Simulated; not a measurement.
# Li2SrO8Hf, r2SCAN: a self-consistent calculation at fixed positions

Program: an electronic-structure code (development build), plane waves with its own PAW datasets. The cell is disordered. It was generated, and needn't be a real material.

## Input

Lengths are in Å, energies in eV and positions fractional. Keys for the starting density, mixing and convergence are left out.

```yaml
crystal:
  lattice:
    - [5.315363, -0.762743, -0.049557]
    - [0.287506, 5.08505, -0.696041]
    - [-1.417232, 0.426459, 4.736016]
  atoms:
    - { symbol: Li, position: [0.704924, 0.868277, 0.804689] }
    - { symbol: Sr, position: [0.406553, 0.35389, 0.615429] }
    - { symbol: O, position: [0.185204, 0.130767, 0.931078] }
    - { symbol: O, position: [0.168962, 0.415048, 0.106953] }
    - { symbol: O, position: [0.759165, 0.562568, 0.436798] }
    - { symbol: O, position: [0.888642, 0.540465, 0.945503] }
    - { symbol: O, position: [0.94612, 0.292586, 0.731276] }
    - { symbol: O, position: [0.786755, 0.241643, 0.016415] }
    - { symbol: O, position: [0.49261, 0.386764, 0.144179] }
    - { symbol: O, position: [0.876081, 0.977691, 0.309237] }
    - { symbol: Hf, position: [0.423483, 0.832365, 0.230111] }
    - { symbol: Li, position: [0.108198, 0.796618, 0.648017] }
kpoints:
  mp_grid: { grid: [4, 4, 4], shift: [0.5, 0.0, 0.5] }
magnetization:
  spin_polarized: false
scf:
  occupations: { method: fermi_dirac }
  lower_state_search: "off"
hamiltonian:
  pseudopotentials: { kind: paw }
  xc: r2scan
basis:
  ecutwfc: 500
```

## Result

- Free energy: -24222.6221 eV per cell, -2018.5518 eV per atom (its zero depends on the PAW datasets)
- Energy extrapolated to zero smearing: -24222.5396 eV per cell
- Valence electrons: 90
- k-points at the start of the run: 32
- Spin: not polarised

Electrons near each atom are the smooth valence density's integral over a sphere (radii in Å: Li 1.40, Sr 1.40, O 0.95, Hf 1.40). The spheres may overlap, only waves up to 11 Å⁻¹ are summed, and the values aren't ionic charges.

| Atom | Electrons |
|---|---|
| Li 1 | 3.01 |
| Sr 2 | 8.21 |
| O 3 | 5.61 |
| O 4 | 5.61 |
| O 5 | 5.48 |
| O 6 | 5.52 |
| O 7 | 5.42 |
| O 8 | 5.45 |
| O 9 | 5.52 |
| O 10 | 5.44 |
| Hf 11 | 23.72 |
| Li 12 | 3.08 |

Long-wave Fourier components of the smooth valence density, as its integral over the cell times exp(-iG·r), in electrons:

| h k l | d, Å | Re | Im |
|---|---|---|---|
| 0 1 0 | 5.101 | -2.13 | 0.88 |
| 1 0 0 | 5.087 | -10.4 | -3.43 |
| 0 0 1 | 4.708 | 11.6 | -18.5 |
| 1 0 -1 | 4.158 | 9.29 | -23.9 |
| 1 -1 0 | 3.813 | -6.65 | 8.51 |
| 0 1 -1 | 3.627 | -19.2 | 1.30 |
| 1 1 0 | 3.423 | -1.33 | -18.0 |
| 0 1 1 | 3.314 | 17.9 | -15.2 |
| 1 -1 -1 | 3.236 | -18.4 | -5.76 |
| 1 1 -1 | 3.210 | 7.29 | -2.10 |
| 1 0 1 | 3.019 | -2.36 | 14.8 |
| 1 -1 1 | 2.749 | 3.04 | 13.3 |
| 2 0 -1 | 2.601 | -14.5 | 4.73 |
| 0 2 0 | 2.551 | -5.53 | 20.7 |

This state isn't known to be the ground state.
